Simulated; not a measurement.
# Cl4Bi2Ag2S2, B3LYP5: a self-consistent calculation at fixed positions

Program: an electronic-structure code (development build), plane waves with its own PAW datasets. The cell is strained, with displaced atoms. It was generated, and needn't be a real material.

## Input

Lengths are in Å, energies in eV and positions fractional. Keys for the starting density, mixing and convergence are left out.

```yaml
crystal:
  lattice:
    - [3.999981, -0.036455, 0.049275]
    - [2.062931, -6.849947, -0.15016]
    - [-0.109495, -0.224973, -8.780973]
  atoms:
    - { symbol: Cl, position: [0.382126, 0.27218, 0.454995] }
    - { symbol: Cl, position: [0.717737, 0.682956, 0.920044] }
    - { symbol: Cl, position: [0.56062, 0.711973, 0.525305] }
    - { symbol: Cl, position: [0.272107, 0.318204, 0.057853] }
    - { symbol: Bi, position: [0.292011, 0.401555, 0.745704] }
    - { symbol: Bi, position: [0.67896, 0.603297, 0.259048] }
    - { symbol: Ag, position: [0.001967, 0.00104, 0.508242] }
    - { symbol: Ag, position: [0.976485, 0.013486, 0.982254] }
    - { symbol: S, position: [0.931533, 0.131045, 0.749638] }
    - { symbol: S, position: [0.147503, 0.830061, 0.265507] }
kpoints:
  mp_grid: { grid: [3, 2, 1], shift: [0, 0, 0] }
magnetization:
  spin_polarized: false
scf:
  occupations: { method: gaussian, width: 0.0248 }
hamiltonian:
  pseudopotentials: { kind: paw }
  xc: b3lyp5
total_charge: 2
basis:
  ecutwfc: 420
```

## Result

The hybrid ran on the mesh above. Its free energy and density were then corrected to a 5×3×2 mesh, by adding the change that a BLYP run showed between the two meshes.

- Free energy: -46163.0463 eV per cell, -4616.3046 eV per atom (its zero depends on the PAW datasets)
- Valence electrons: 106
- k-points at the start of the run: 4
- Spin: not polarised

Electrons near each atom are the smooth valence density's integral over a sphere (radii in Å: Cl 1.28, Bi 1.40, Ag 1.40, S 1.32). The spheres may overlap, only waves up to 11 Å⁻¹ are summed, and the values aren't ionic charges.

| Atom | Electrons |
|---|---|
| Cl 1 | 6.14 |
| Cl 2 | 6.10 |
| Cl 3 | 6.21 |
| Cl 4 | 6.09 |
| Bi 5 | 12.44 |
| Bi 6 | 12.69 |
| Ag 7 | 17.94 |
| Ag 8 | 17.92 |
| S 9 | 5.47 |
| S 10 | 5.42 |

Long-wave Fourier components of the smooth valence density, as its integral over the cell times exp(-iG·r), in electrons:

| h k l | d, Å | Re | Im |
|---|---|---|---|
| 0 0 1 | 8.770 | -2.55 | 2.99 |
| 0 1 0 | 6.824 | 12.5 | -0.65 |
| 0 1 1 | 5.526 | 12.9 | 0.97 |
| 0 1 -1 | 5.256 | -16.1 | -5.25 |
| 0 0 2 | 4.385 | 16.9 | 5.31 |
| 1 1 0 | 3.857 | 19.7 | -1.63 |
| 1 0 0 | 3.817 | 18.4 | -1.47 |
| 0 1 2 | 3.779 | 31.6 | -1.20 |
| 0 1 -2 | 3.606 | 38.4 | -3.57 |
| 1 0 -1 | 3.551 | -2.60 | -1.66 |
| 1 1 -1 | 3.544 | 8.36 | 1.14 |
| 1 1 1 | 3.518 | -15.8 | 2.99 |
| 1 0 1 | 3.452 | 13.4 | 7.86 |
| 0 2 0 | 3.412 | 17.3 | -3.90 |

This state isn't known to be the ground state.
